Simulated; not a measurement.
# RhF6BaP, a composed functional: a self-consistent calculation at fixed positions

Program: an electronic-structure code (development build), plane waves with its own PAW datasets. The cell is a crystal's, with a point defect. It was generated, and needn't be a real material.

## Input

Lengths are in Å, energies in eV and positions fractional. Keys for the starting density, mixing and convergence are left out.

```yaml
crystal:
  lattice:
    - [3.885518, 2.253583, 2.581635]
    - [-3.883561, 2.259938, 2.573064]
    - [0.006482, -4.513882, 2.577676]
  atoms:
    - { symbol: Rh, position: [0.98593, 0.003178, 0.966987] }
    - { symbol: F, position: [0.244088, 0.316865, 0.962262] }
    - { symbol: F, position: [0.921212, 0.24809, 0.359709] }
    - { symbol: F, position: [0.328445, 0.905421, 0.228555] }
    - { symbol: F, position: [0.712761, 0.636704, 0.109871] }
    - { symbol: F, position: [0.084201, 0.760618, 0.709162] }
    - { symbol: F, position: [0.688118, 0.070531, 0.770428] }
    - { symbol: Ba, position: [0.486983, 0.566457, 0.526332] }
    - { symbol: P, position: [0.98051, 0.999157, 0.554667] }
kpoints:
  mp_grid: { grid: [4, 4, 4], shift: [0.0, 0.0, 0.0] }
magnetization:
  spin_polarized: false
scf:
  occupations: { method: cold, width: 0.0379 }
  lower_state_search: "off"
hamiltonian:
  pseudopotentials: { kind: paw }
  xc: { exchange: { rpbe: 0.59, rpw86: 0.41 }, correlation: pbe }
basis:
  ecutwfc: 420
```

## Result

- Free energy: -18037.7302 eV per cell, -2004.1922 eV per atom (its zero depends on the PAW datasets)
- Energy extrapolated to zero smearing: -18037.7300 eV per cell
- Valence electrons: 74
- k-points at the start of the run: 36
- Spin: not polarised

Electrons near each atom are the smooth valence density's integral over a sphere (radii in Å: Rh 1.40, F 0.96, Ba 1.40, P 1.39). The spheres may overlap, only waves up to 11 Å⁻¹ are summed, and the values aren't ionic charges.

| Atom | Electrons |
|---|---|
| Rh 1 | 16.89 |
| F 2 | 6.69 |
| F 3 | 6.74 |
| F 4 | 6.64 |
| F 5 | 6.64 |
| F 6 | 6.91 |
| F 7 | 6.78 |
| Ba 8 | 7.33 |
| P 9 | 6.01 |

Long-wave Fourier components of the smooth valence density, as its integral over the cell times exp(-iG·r), in electrons:

| h k l | d, Å | Re | Im |
|---|---|---|---|
| 0 0 1 | 5.094 | 11.8 | 3.51 |
| 1 0 0 | 5.083 | 15.2 | 1.03 |
| 0 1 0 | 5.077 | 16.2 | 2.25 |
| 0 1 -1 | 3.906 | 10.4 | -7.16 |
| 1 0 -1 | 3.900 | 9.18 | -6.33 |
| 1 -1 0 | 3.885 | 15.1 | 5.10 |
| 1 1 0 | 3.357 | 15.3 | -3.18 |
| 1 0 1 | 3.357 | 6.79 | 3.61 |
| 0 1 1 | 3.350 | 8.53 | 3.66 |
| 1 1 -1 | 3.101 | 18.2 | -2.90 |
| 1 -1 1 | 3.093 | 14.9 | -0.08 |
| 1 -1 -1 | 3.085 | 16.0 | -4.02 |
| 1 1 1 | 2.578 | -23.3 | 5.81 |
| 0 0 2 | 2.547 | 2.03 | 2.03 |

This state isn't known to be the ground state.
